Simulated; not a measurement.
# Cs4Ag2N8V2, revPBE: a self-consistent calculation at fixed positions

Program: an electronic-structure code (development build), plane waves with its own PAW datasets. The cell is a known structure type with other elements put in, at an estimated volume. It was generated, and needn't be a real material.

## Input

Lengths are in Å, energies in eV and positions fractional. Keys for the starting density, mixing and convergence are left out.

```yaml
crystal:
  lattice:
    - [-5.299115, 0.0, 0.0]
    - [2.649558, 0.0, 10.986645]
    - [2.649558, 6.319326, 0.0]
  atoms:
    - { symbol: Cs, position: [0.946, 0.892, 0.25] }
    - { symbol: Cs, position: [0.304, 0.608, 0.25] }
    - { symbol: Cs, position: [0.054, 0.108, 0.75] }
    - { symbol: Cs, position: [0.696, 0.392, 0.75] }
    - { symbol: Ag, position: [0.625, 0.25, 0.25] }
    - { symbol: Ag, position: [0.375, 0.75, 0.75] }
    - { symbol: "N", position: [0.6311, 0.8556, 0.5642] }
    - { symbol: "N", position: [0.2245, 0.8556, 0.9358] }
    - { symbol: "N", position: [0.7113, 0.6444, 0.9358] }
    - { symbol: "N", position: [0.9331, 0.6444, 0.5642] }
    - { symbol: "N", position: [0.3689, 0.1444, 0.4358] }
    - { symbol: "N", position: [0.7755, 0.1444, 0.0642] }
    - { symbol: "N", position: [0.2887, 0.3556, 0.0642] }
    - { symbol: "N", position: [0.0669, 0.3556, 0.4358] }
    - { symbol: V, position: [0.125, 0.25, 0.25] }
    - { symbol: V, position: [0.875, 0.75, 0.75] }
kpoints:
  mp_grid: { grid: [4, 2, 3], shift: [0.0, 0.0, 0.0] }
magnetization:
  spin_polarized: false
scf:
  occupations: { method: gaussian, width: 0.0431 }
  lower_state_search: "off"
hamiltonian:
  pseudopotentials: { kind: paw }
  xc: revpbe
basis:
  ecutwfc: 420
```

## Result

- Free energy: -46805.8417 eV per cell, -2925.3651 eV per atom (its zero depends on the PAW datasets)
- Energy extrapolated to zero smearing: -46805.8312 eV per cell
- Valence electrons: 140
- k-points at the start of the run: 14
- Spin: not polarised

Electrons near each atom are the smooth valence density's integral over a sphere (radii in Å: Cs 1.40, Ag 1.40, N 1.02, V 1.40). The spheres may overlap, only waves up to 11 Å⁻¹ are summed, and the values aren't ionic charges.

| Atom | Electrons |
|---|---|
| Cs 1 | 6.72 |
| Cs 2 | 6.72 |
| Cs 3 | 6.72 |
| Cs 4 | 6.72 |
| Ag 5 | 18.10 |
| Ag 6 | 18.10 |
| N 7 | 4.52 |
| N 8 | 4.52 |
| N 9 | 4.52 |
| N 10 | 4.52 |
| N 11 | 4.52 |
| N 12 | 4.52 |
| N 13 | 4.52 |
| N 14 | 4.52 |
| V 15 | 12.92 |
| V 16 | 12.92 |

Long-wave Fourier components of the smooth valence density, as its integral over the cell times exp(-iG·r), in electrons:

| h k l | d, Å | Re | Im |
|---|---|---|---|
| 0 2 0 | 5.493 | -58.4 | 0.00 |
| 0 1 -1 | 5.478 | 50.6 | 0.00 |
| 0 1 1 | 5.478 | -50.6 | 0.00 |
| 1 0 0 | 4.770 | 0.57 | 0.00 |
| 1 0 -1 | 4.770 | 0.57 | 0.00 |
| 1 -1 0 | 4.770 | 0.57 | 0.00 |
| 1 -1 -1 | 4.770 | -0.57 | 0.00 |
| 1 1 0 | 4.065 | 6.75 | 0.00 |
| 1 1 -1 | 4.065 | -6.75 | 0.00 |
| 1 -2 0 | 4.065 | 6.75 | 0.00 |
| 1 -2 -1 | 4.065 | 6.75 | 0.00 |
| 1 2 0 | 3.268 | 9.64 | 0.00 |
| 1 2 -1 | 3.268 | 9.64 | 0.00 |
| 1 -3 -1 | 3.268 | -9.64 | 0.00 |

This state isn't known to be the ground state.
